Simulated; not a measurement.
# GeCs2F6, a composed functional: a self-consistent calculation at fixed positions

Program: an electronic-structure code (development build), plane waves with its own PAW datasets. The cell is a known structure type with other elements put in, at an estimated volume, with no exact symmetry. It was generated, and needn't be a real material.

## Input

Lengths are in Å, energies in eV and positions fractional. Keys for the starting density, mixing and convergence are left out.

```yaml
crystal:
  lattice:
    - [-0.07535043, 4.45439506, 4.45347082]
    - [4.49142891, -0.20188776, 4.58000915]
    - [4.49782252, 4.587327, -0.20828237]
  atoms:
    - { symbol: Ge, position: [0.007556, 0.989581, 0.033223] }
    - { symbol: Cs, position: [0.238801, 0.239181, 0.238559] }
    - { symbol: Cs, position: [0.748129, 0.751244, 0.754555] }
    - { symbol: F, position: [0.783837, 0.221616, 0.208025] }
    - { symbol: F, position: [0.188617, 0.788439, 0.239642] }
    - { symbol: F, position: [0.164045, 0.806236, 0.812638] }
    - { symbol: F, position: [0.802891, 0.214088, 0.79407] }
    - { symbol: F, position: [0.180055, 0.194541, 0.812088] }
    - { symbol: F, position: [0.78887, 0.780346, 0.220124] }
kpoints:
  mp_grid: { grid: [4, 4, 4], shift: [0.5, 0.0, 0.5] }
magnetization:
  spin_polarized: false
scf:
  occupations: { method: fermi_dirac }
  lower_state_search: "off"
hamiltonian:
  pseudopotentials: { kind: paw }
  xc:
    exchange: { pbe: { weight: 1.0, kappa: 0.726, mu: 0.242 } }
    correlation: pbe
basis:
  ecutwfc: 420
```

## Result

- Free energy: -20550.5254 eV per cell, -2283.3917 eV per atom (its zero depends on the PAW datasets)
- Energy extrapolated to zero smearing: -20550.5254 eV per cell
- Valence electrons: 74
- k-points at the start of the run: 32
- Spin: not polarised

Electrons near each atom are the smooth valence density's integral over a sphere (radii in Å: Ge 1.40, Cs 1.40, F 0.96). The spheres may overlap, only waves up to 11 Å⁻¹ are summed, and the values aren't ionic charges.

| Atom | Electrons |
|---|---|
| Ge 1 | 14.38 |
| Cs 2 | 6.68 |
| Cs 3 | 6.68 |
| F 4 | 6.69 |
| F 5 | 6.72 |
| F 6 | 6.71 |
| F 7 | 6.67 |
| F 8 | 6.74 |
| F 9 | 6.67 |

Long-wave Fourier components of the smooth valence density, as its integral over the cell times exp(-iG·r), in electrons:

| h k l | d, Å | Re | Im |
|---|---|---|---|
| 0 0 1 | 5.430 | 22.4 | -3.23 |
| 0 1 0 | 5.420 | 22.2 | 0.67 |
| 1 0 0 | 5.230 | 25.7 | 0.95 |
| 1 1 1 | 5.115 | 20.8 | -2.14 |
| 1 0 1 | 4.612 | 14.6 | -1.41 |
| 1 1 0 | 4.611 | 15.6 | -1.20 |
| 0 1 1 | 4.531 | 15.5 | -2.27 |
| 0 1 -1 | 3.386 | 8.26 | -0.34 |
| 1 0 -1 | 3.263 | 10.3 | -0.61 |
| 1 -1 0 | 3.259 | 9.78 | -3.41 |
| 1 1 2 | 3.207 | 7.31 | -0.81 |
| 1 2 1 | 3.202 | 8.25 | -2.14 |
| 2 1 1 | 3.149 | 9.12 | -0.42 |
| 1 1 -1 | 2.844 | 5.91 | 0.41 |

This state isn't known to be the ground state.
